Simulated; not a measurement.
# Cl2O2Am2, PBE +U: a self-consistent calculation at fixed positions

Program: an electronic-structure code (development build), plane waves with its own PAW datasets. The cell matches entry 4124687 of the Crystallography Open Database, at 1.008 times its volume per atom.

## Input

Lengths are in Å, energies in eV and positions fractional. Keys for the starting density, mixing and convergence are left out.

```yaml
crystal:
  lattice:
    - [4.010466, 0.0, 0.0]
    - [0.0, 4.010466, 0.0]
    - [0.0, 0.0, 6.79774]
  atoms:
    - { symbol: Cl, position: [0.0, 0.5, 0.635] }
    - { symbol: Cl, position: [0.5, 0.0, 0.365] }
    - { symbol: O, position: [0.0, 0.0, 0.0] }
    - { symbol: O, position: [0.5, 0.5, 0.0] }
    - { symbol: Am, position: [0.0, 0.5, 0.18] }
    - { symbol: Am, position: [0.5, 0.0, 0.82] }
kpoints:
  mp_grid: { grid: [5, 5, 3], shift: [0.5, 0.5, 0.0] }
magnetization:
  spin_polarized: true
  magnetic_field: 92.42
scf:
  occupations: { method: fermi_dirac }
hamiltonian:
  pseudopotentials: { kind: paw }
  xc: pbe
  hubbard:
    projectors: all-electron-ortho-atomic
    sites: [{ species: Am, l: f, u: 3.32, j: 0.6 }]
basis:
  ecutwfc: 420
```

## Result

- Free energy: -34533.7761 eV per cell, -5755.6293 eV per atom (its zero depends on the PAW datasets)
- Energy extrapolated to zero smearing: -34533.7754 eV per cell
- Valence electrons: 60
- k-points at the start of the run: 38 (the crystal's symmetry wasn't imposed)
- Spin: collinear
- Total spin moment of the cell: about 12.0 μB

Electrons near each atom are the smooth valence density's integral over a sphere (radii in Å: Cl 1.28, O 0.95, Am 1.40). The spheres may overlap, only waves up to 11 Å⁻¹ are summed, and the values aren't ionic charges. The spin moments are the program's own, from other spheres that don't overlap.

| Atom | Electrons | Spin moment, μB |
|---|---|---|
| Cl 1 | 6.27 | 0.00 |
| Cl 2 | 6.27 | 0.00 |
| O 3 | 5.73 | -0.04 |
| O 4 | 5.73 | -0.04 |
| Am 5 | 14.30 | 5.42 |
| Am 6 | 14.30 | 5.42 |

Long-wave Fourier components of the smooth valence density, as the integral over the cell of the density times exp(-iG·r), in electrons:

| h k l | d, Å | Re | Im |
|---|---|---|---|
| 0 0 1 | 6.798 | 15.7 | 0.00 |
| 0 1 1 | 3.454 | 0.00 | 11.6 |
| 0 1 -1 | 3.454 | 0.00 | -11.6 |
| 1 0 1 | 3.454 | 0.00 | -11.6 |
| 1 0 -1 | 3.454 | 0.00 | 11.6 |
| 0 0 2 | 3.399 | -3.65 | 0.00 |
| 1 1 0 | 2.836 | -13.9 | 0.00 |
| 1 -1 0 | 2.836 | -13.9 | 0.00 |
| 1 1 1 | 2.617 | 5.80 | 0.00 |
| 1 1 -1 | 2.617 | 5.80 | 0.00 |
| 1 -1 1 | 2.617 | 5.80 | 0.00 |
| 1 -1 -1 | 2.617 | 5.80 | 0.00 |
| 0 1 2 | 2.593 | 0.00 | 16.6 |
| 0 1 -2 | 2.593 | 0.00 | -16.6 |

This state isn't known to be the ground state. An open f shell has many self-consistent states, and a run often ends in a higher one.
